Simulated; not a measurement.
# InF6Cs2Tl, PBE: a self-consistent calculation at fixed positions

Program: an electronic-structure code (development build), plane waves with its own PAW datasets. The cell is a known structure type with other elements put in, then strained and with its atoms displaced. It was generated, and needn't be a real material.

## Input

Lengths are in Å, energies in eV and positions fractional. Keys for the starting density, mixing and convergence are left out.

```yaml
crystal:
  lattice:
    - [0.026702, 4.554301, 4.538271]
    - [4.665184, -0.042867, 4.607839]
    - [4.531803, 4.490488, 0.090515]
  atoms:
    - { symbol: In, position: [0.010294, 0.997196, 0.982706] }
    - { symbol: F, position: [0.798895, 0.209632, 0.193056] }
    - { symbol: F, position: [0.217265, 0.788863, 0.202006] }
    - { symbol: F, position: [0.199343, 0.806746, 0.794683] }
    - { symbol: F, position: [0.803798, 0.209958, 0.78768] }
    - { symbol: F, position: [0.204799, 0.214176, 0.79791] }
    - { symbol: F, position: [0.787489, 0.792262, 0.214906] }
    - { symbol: Cs, position: [0.247962, 0.251696, 0.247665] }
    - { symbol: Cs, position: [0.751568, 0.745492, 0.754205] }
    - { symbol: Tl, position: [0.495535, 0.499033, 0.501494] }
kpoints:
  mp_grid: { grid: [4, 4, 4], shift: [0.0, 0.0, 0.5] }
magnetization:
  spin_polarized: false
scf:
  occupations: { method: cold, width: 0.1498 }
  lower_state_search: "off"
hamiltonian:
  pseudopotentials: { kind: paw }
  xc: pbe
basis:
  ecutwfc: 420
```

## Result

- Free energy: -33238.3090 eV per cell, -3323.8309 eV per atom (its zero depends on the PAW datasets)
- Energy extrapolated to zero smearing: -33238.3090 eV per cell
- Valence electrons: 86
- k-points at the start of the run: 32
- Spin: not polarised

Electrons near each atom are the smooth valence density's integral over a sphere (radii in Å: In 1.40, F 0.96, Cs 1.40, Tl 1.40). The spheres may overlap, only waves up to 11 Å⁻¹ are summed, and the values aren't ionic charges.

| Atom | Electrons |
|---|---|
| In 1 | 13.50 |
| F 2 | 6.76 |
| F 3 | 6.76 |
| F 4 | 6.88 |
| F 5 | 6.82 |
| F 6 | 6.79 |
| F 7 | 6.76 |
| Cs 8 | 6.70 |
| Cs 9 | 6.70 |
| Tl 10 | 11.17 |

Long-wave Fourier components of the smooth valence density, as its integral over the cell times exp(-iG·r), in electrons:

| h k l | d, Å | Re | Im |
|---|---|---|---|
| 0 1 0 | 5.350 | 10.3 | -0.16 |
| 1 1 1 | 5.284 | 11.0 | 0.09 |
| 1 0 0 | 5.242 | 11.2 | -1.04 |
| 0 0 1 | 5.146 | 11.3 | 1.29 |
| 0 1 1 | 4.582 | 23.8 | 0.96 |
| 1 0 1 | 4.543 | 23.3 | 1.37 |
| 1 1 0 | 4.526 | 23.0 | -1.67 |
| 1 2 1 | 3.278 | 14.6 | 1.78 |
| 1 -1 0 | 3.265 | 14.7 | 0.14 |
| 2 1 1 | 3.215 | 14.0 | 1.44 |
| 0 1 -1 | 3.198 | 13.5 | -1.43 |
| 1 1 2 | 3.189 | 14.4 | 0.23 |
| 1 0 -1 | 3.165 | 14.0 | -2.47 |
| 0 2 1 | 2.802 | -3.03 | 1.46 |

This state isn't known to be the ground state.
